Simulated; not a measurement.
# TiO3Eu, r2SCAN0: a self-consistent calculation at fixed positions

Program: an electronic-structure code (development build), plane waves with its own PAW datasets. The cell is strained, with displaced atoms. It was generated, and needn't be a real material.

## Input

Lengths are in Å, energies in eV and positions fractional. Keys for the starting density, mixing and convergence are left out.

```yaml
crystal:
  lattice:
    - [3.99022, 0.011555, 0.016158]
    - [0.011555, 4.010036, 0.005219]
    - [0.016158, 0.005219, 3.964109]
  atoms:
    - { symbol: Ti, position: [0.510224, 0.515402, 0.514231], spin: 1.0 }
    - { symbol: O, position: [0.52576, 0.517656, 0.002012] }
    - { symbol: O, position: [0.986774, 0.503505, 0.513557] }
    - { symbol: O, position: [0.526071, 0.011464, 0.50595] }
    - { symbol: Eu, position: [0.994619, 0.006921, 0.011601], spin: 7.0 }
kpoints:
  mp_grid: { grid: [5, 5, 5], shift: [0, 0, 0] }
magnetization:
  spin_polarized: true
scf:
  occupations: { method: fermi_dirac, width: 0.0426 }
hamiltonian:
  pseudopotentials: { kind: paw }
  xc: r2scan0
basis:
  ecutwfc: 500
```

## Result

- Free energy: -12994.6027 eV per cell, -2598.9205 eV per atom (its zero depends on the PAW datasets)
- Energy extrapolated to zero smearing: -12994.6027 eV per cell
- Valence electrons: 47
- k-points at the start of the run: 63
- Spin: collinear
- Total spin moment of the cell: about 7.0 μB

Electrons near each atom are the smooth valence density's integral over a sphere (radii in Å: Ti 1.40, O 0.95, Eu 1.40). The spheres may overlap, only waves up to 11 Å⁻¹ are summed, and the values aren't ionic charges. The spin moments are the program's own, from other spheres that don't overlap.

| Atom | Electrons | Spin moment, μB |
|---|---|---|
| Ti 1 | 11.64 | 0.03 |
| O 2 | 5.77 | -0.02 |
| O 3 | 5.77 | -0.02 |
| O 4 | 5.76 | -0.02 |
| Eu 5 | 14.79 | 6.85 |

Long-wave Fourier components of the smooth valence density, as the integral over the cell of the density times exp(-iG·r), in electrons:

| h k l | d, Å | Re | Im |
|---|---|---|---|
| 0 1 0 | 4.010 | -1.66 | 0.62 |
| 1 0 0 | 3.990 | -1.59 | 3.11 |
| 0 0 1 | 3.964 | -1.69 | 0.47 |
| 1 1 0 | 2.837 | 11.6 | -1.62 |
| 1 0 1 | 2.824 | 11.5 | -1.53 |
| 0 1 1 | 2.823 | 11.5 | -1.78 |
| 1 -1 0 | 2.820 | 11.6 | 0.64 |
| 0 1 -1 | 2.816 | 11.6 | 1.09 |
| 1 0 -1 | 2.801 | 11.6 | 0.51 |
| 1 1 1 | 2.315 | 12.8 | -1.33 |
| 1 -1 1 | 2.302 | 12.8 | -0.27 |
| 1 1 -1 | 2.299 | 12.6 | -0.25 |
| 1 -1 -1 | 2.294 | 12.7 | 0.79 |
| 0 2 0 | 2.005 | 19.8 | -2.69 |

This state isn't known to be the ground state. A hybrid can settle in a wrong state on a partly filled d or f shell, so these values are doubtful.
